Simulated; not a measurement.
# Lu2Co4RhLi2, a composed functional: a self-consistent calculation at fixed positions

Program: an electronic-structure code (development build), plane waves with its own PAW datasets. The cell is a stack of two films. It was generated, and needn't be a real material.

## Input

Lengths are in Å, energies in eV and positions fractional. Keys for the starting density, mixing and convergence are left out.

```yaml
crystal:
  lattice:
    - [4.577238, -0.059679, -0.066549]
    - [-2.236935, -3.922522, 0.063904]
    - [-0.113061, -0.060088, 7.927852]
  atoms:
    - { symbol: Lu, position: [0.664609, 0.762119, 0.342897], spin: 0.0 }
    - { symbol: Lu, position: [0.334749, 0.096306, 0.506328], spin: 0.0 }
    - { symbol: Co, position: [0.666714, 0.288125, 0.115294], spin: 3.0 }
    - { symbol: Co, position: [0.151449, 0.250575, 0.125951], spin: 3.0 }
    - { symbol: Co, position: [0.175146, 0.775253, 0.117785], spin: 3.0 }
    - { symbol: Co, position: [0.965859, 0.421009, 0.432818], spin: 3.0 }
    - { symbol: Rh, position: [0.747011, 0.921078, 0.733812], spin: 1.0 }
    - { symbol: Li, position: [0.424635, 0.259208, 0.866907], spin: 0.0 }
    - { symbol: Li, position: [0.08806, 0.550434, 0.880019], spin: 0.0 }
kpoints:
  mp_grid: { grid: [5, 5, 3], shift: [0.5, 0.0, 0.0] }
magnetization:
  spin_polarized: true
scf:
  occupations: { method: methfessel_paxton, width: 0.0386 }
hamiltonian:
  pseudopotentials: { kind: paw }
  xc: { exchange: { rpbe: 0.63, rpw86: 0.37 }, correlation: lyp }
basis:
  ecutwfc: 420
```

## Result

- Free energy: -56898.1609 eV per cell, -6322.0179 eV per atom (its zero depends on the PAW datasets)
- Energy extrapolated to zero smearing: -56898.1613 eV per cell
- Valence electrons: 141
- k-points at the start of the run: 38
- Spin: collinear
- Total spin moment of the cell: about 4.4 μB

Electrons near each atom are the smooth valence density's integral over a sphere (radii in Å: Lu 1.40, Co 1.39, Rh 1.40, Li 1.40). The spheres may overlap, only waves up to 11 Å⁻¹ are summed, and the values aren't ionic charges. The spin moments are the program's own, from other spheres that don't overlap.

| Atom | Electrons | Spin moment, μB |
|---|---|---|
| Lu 1 | 23.19 | -0.07 |
| Lu 2 | 23.07 | -0.05 |
| Co 3 | 16.87 | 1.42 |
| Co 4 | 16.92 | 1.40 |
| Co 5 | 16.93 | 1.36 |
| Co 6 | 16.72 | 0.57 |
| Rh 7 | 16.04 | 0.09 |
| Li 8 | 3.06 | -0.01 |
| Li 9 | 3.16 | -0.01 |

Long-wave Fourier components of the smooth valence density, as its integral over the cell times exp(-iG·r), in electrons:

| h k l | d, Å | Re | Im |
|---|---|---|---|
| 0 0 1 | 7.925 | -13.3 | -38.7 |
| 1 0 0 | 4.005 | 1.06 | 2.04 |
| 0 0 2 | 3.962 | 11.4 | -13.5 |
| 0 1 0 | 3.951 | 13.2 | -7.58 |
| 1 -1 0 | 3.914 | -1.41 | -4.02 |
| 1 0 -1 | 3.600 | 11.4 | -2.60 |
| 0 1 1 | 3.558 | -9.37 | 9.53 |
| 1 -1 -1 | 3.556 | -2.40 | -3.69 |
| 1 0 1 | 3.550 | 4.04 | -9.49 |
| 0 1 -1 | 3.514 | -8.02 | -19.0 |
| 1 -1 1 | 3.465 | -11.2 | 3.50 |
| 1 0 -2 | 2.842 | 25.7 | -23.0 |
| 1 -1 -2 | 2.832 | -0.81 | -38.9 |
| 0 1 2 | 2.820 | -24.3 | -35.0 |

This state isn't known to be the ground state.
